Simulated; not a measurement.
# Pt2Sn4, a composed functional: a self-consistent calculation at fixed positions

Program: an electronic-structure code (development build), plane waves with its own PAW datasets. The cell is a known structure type with other elements put in, at an estimated volume, with no exact symmetry. It was generated, and needn't be a real material.

## Input

Lengths are in Å, energies in eV and positions fractional. Keys for the starting density, mixing and convergence are left out.

```yaml
crystal:
  lattice:
    - [-6.68754979, 3.30518933, 3.30687005]
    - [3.36779153, 0.03431179, 3.32059152]
    - [3.37994784, 3.35538077, 0.02215548]
  atoms:
    - { symbol: Pt, position: [0.990592, 0.026526, 0.016448] }
    - { symbol: Pt, position: [0.496338, 0.50045, 0.496563] }
    - { symbol: Sn, position: [0.117377, 0.396543, 0.352894] }
    - { symbol: Sn, position: [0.618255, 0.891517, 0.866649] }
    - { symbol: Sn, position: [0.366764, 0.166422, 0.082427] }
    - { symbol: Sn, position: [0.873336, 0.624472, 0.642644] }
kpoints:
  mp_grid: { grid: [3, 5, 5], shift: [0.0, 0.0, 0.0] }
magnetization:
  spin_polarized: false
scf:
  occupations: { method: fermi_dirac }
  lower_state_search: "off"
hamiltonian:
  pseudopotentials: { kind: paw }
  xc: { exchange: b88, correlation: pbe }
basis:
  ecutwfc: 420
```

## Result

- Free energy: -49306.1221 eV per cell, -8217.6870 eV per atom (its zero depends on the PAW datasets)
- Energy extrapolated to zero smearing: -49306.0697 eV per cell
- Valence electrons: 92
- k-points at the start of the run: 38
- Spin: not polarised

Electrons near each atom are the smooth valence density's integral over a sphere (radii in Å: Pt 1.40, Sn 1.40). The spheres may overlap, only waves up to 11 Å⁻¹ are summed, and the values aren't ionic charges.

| Atom | Electrons |
|---|---|
| Pt 1 | 16.98 |
| Pt 2 | 16.96 |
| Sn 3 | 12.18 |
| Sn 4 | 12.18 |
| Sn 5 | 12.17 |
| Sn 6 | 12.19 |

Long-wave Fourier components of the smooth valence density, as its integral over the cell times exp(-iG·r), in electrons:

| h k l | d, Å | Re | Im |
|---|---|---|---|
| 1 0 0 | 7.676 | 0.40 | 0.30 |
| 1 -1 -1 | 4.066 | -1.58 | 4.10 |
| 0 0 1 | 4.024 | 3.02 | 0.62 |
| 0 1 0 | 3.994 | -2.44 | -3.55 |
| 0 1 1 | 3.884 | 25.5 | -3.26 |
| 1 0 -1 | 3.849 | 26.2 | 2.43 |
| 2 0 0 | 3.838 | 26.7 | 2.18 |
| 1 -1 0 | 3.831 | 25.8 | 3.48 |
| 2 -1 -1 | 3.359 | -12.3 | 0.83 |
| 1 0 1 | 3.334 | -10.9 | -4.36 |
| 1 1 0 | 3.312 | -11.4 | 1.97 |
| 1 1 1 | 3.071 | -1.53 | -3.38 |
| 2 0 -1 | 3.055 | 1.93 | 3.40 |
| 2 -1 0 | 3.050 | -2.32 | 0.45 |

This state isn't known to be the ground state.
